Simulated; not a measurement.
# Cs2O6Co, PBEsol +U: a self-consistent calculation at fixed positions

Program: an electronic-structure code (development build), plane waves with its own PAW datasets. The cell is a known structure type with other elements put in, then strained and with its atoms displaced. It was generated, and needn't be a real material.

## Input

Lengths are in Å, energies in eV and positions fractional. Keys for the starting density, mixing and convergence are left out.

```yaml
crystal:
  lattice:
    - [-0.030833, 4.141991, 4.10823]
    - [4.233424, -0.142937, 4.220333]
    - [4.047716, 4.068386, 0.042771]
  atoms:
    - { symbol: Cs, position: [0.259704, 0.179418, 0.268185] }
    - { symbol: Cs, position: [0.748322, 0.743783, 0.757358] }
    - { symbol: O, position: [0.834091, 0.178319, 0.175545] }
    - { symbol: O, position: [0.186376, 0.825618, 0.20881] }
    - { symbol: O, position: [0.187524, 0.815991, 0.784934] }
    - { symbol: O, position: [0.805543, 0.210572, 0.786735] }
    - { symbol: O, position: [0.200695, 0.216415, 0.784951] }
    - { symbol: O, position: [0.772463, 0.809135, 0.1967] }
    - { symbol: Co, position: [0.011709, 0.973844, 0.012979] }
kpoints:
  mp_grid: { grid: [4, 4, 4], shift: [0.5, 0.0, 0.5] }
magnetization:
  spin_polarized: true
scf:
  occupations: { method: cold, width: 0.0377 }
hamiltonian:
  pseudopotentials: { kind: paw }
  xc: pbesol
  hubbard:
    projectors: all-electron-ortho-atomic
    sites: [{ species: Co, l: d, u_eff: 5.61 }]
    double_counting: amf
basis:
  ecutwfc: 420
```

## Result

- Free energy: -19616.1044 eV per cell, -2179.5672 eV per atom (its zero depends on the PAW datasets)
- Energy extrapolated to zero smearing: -19616.1041 eV per cell
- Valence electrons: 71
- k-points at the start of the run: 32
- Spin: collinear
- Total spin moment of the cell: about 7.0 μB

Electrons near each atom are the smooth valence density's integral over a sphere (radii in Å: Cs 1.40, O 0.95, Co 1.39). The spheres may overlap, only waves up to 11 Å⁻¹ are summed, and the values aren't ionic charges. The spin moments are the program's own, from other spheres that don't overlap.

| Atom | Electrons | Spin moment, μB |
|---|---|---|
| Cs 1 | 6.74 | 0.12 |
| Cs 2 | 6.72 | 0.08 |
| O 3 | 5.71 | 0.70 |
| O 4 | 5.71 | 0.62 |
| O 5 | 5.64 | 0.67 |
| O 6 | 5.40 | 0.93 |
| O 7 | 5.42 | 0.86 |
| O 8 | 5.53 | 0.69 |
| Co 9 | 21.88 | 0.98 |

Eigenvalues of the Hubbard occupation matrices (spin up; spin down):

- Co 9 3d: 0.49 0.51 0.99 0.99 0.99; 0.56 0.58 0.60 0.61 0.66

Long-wave Fourier components of the smooth valence density, as its integral over the cell times exp(-iG·r), in electrons:

| h k l | d, Å | Re | Im |
|---|---|---|---|
| 0 1 0 | 4.971 | 28.1 | 2.41 |
| 1 0 0 | 4.795 | 25.1 | -1.11 |
| 1 1 1 | 4.750 | 21.6 | 0.17 |
| 0 0 1 | 4.684 | 23.1 | -0.47 |
| 1 0 1 | 4.172 | 16.0 | 0.55 |
| 0 1 1 | 4.150 | 17.5 | -2.67 |
| 1 1 0 | 4.140 | 16.0 | -2.24 |
| 1 -1 0 | 3.021 | 14.3 | -3.50 |
| 1 2 1 | 2.986 | 11.9 | 2.13 |
| 0 1 -1 | 2.961 | 11.6 | 5.80 |
| 2 1 1 | 2.917 | 11.7 | -0.90 |
| 1 0 -1 | 2.879 | 12.6 | 1.43 |
| 1 1 2 | 2.869 | 11.8 | -0.46 |
| 0 2 1 | 2.569 | 8.21 | 0.18 |

This state isn't known to be the ground state.
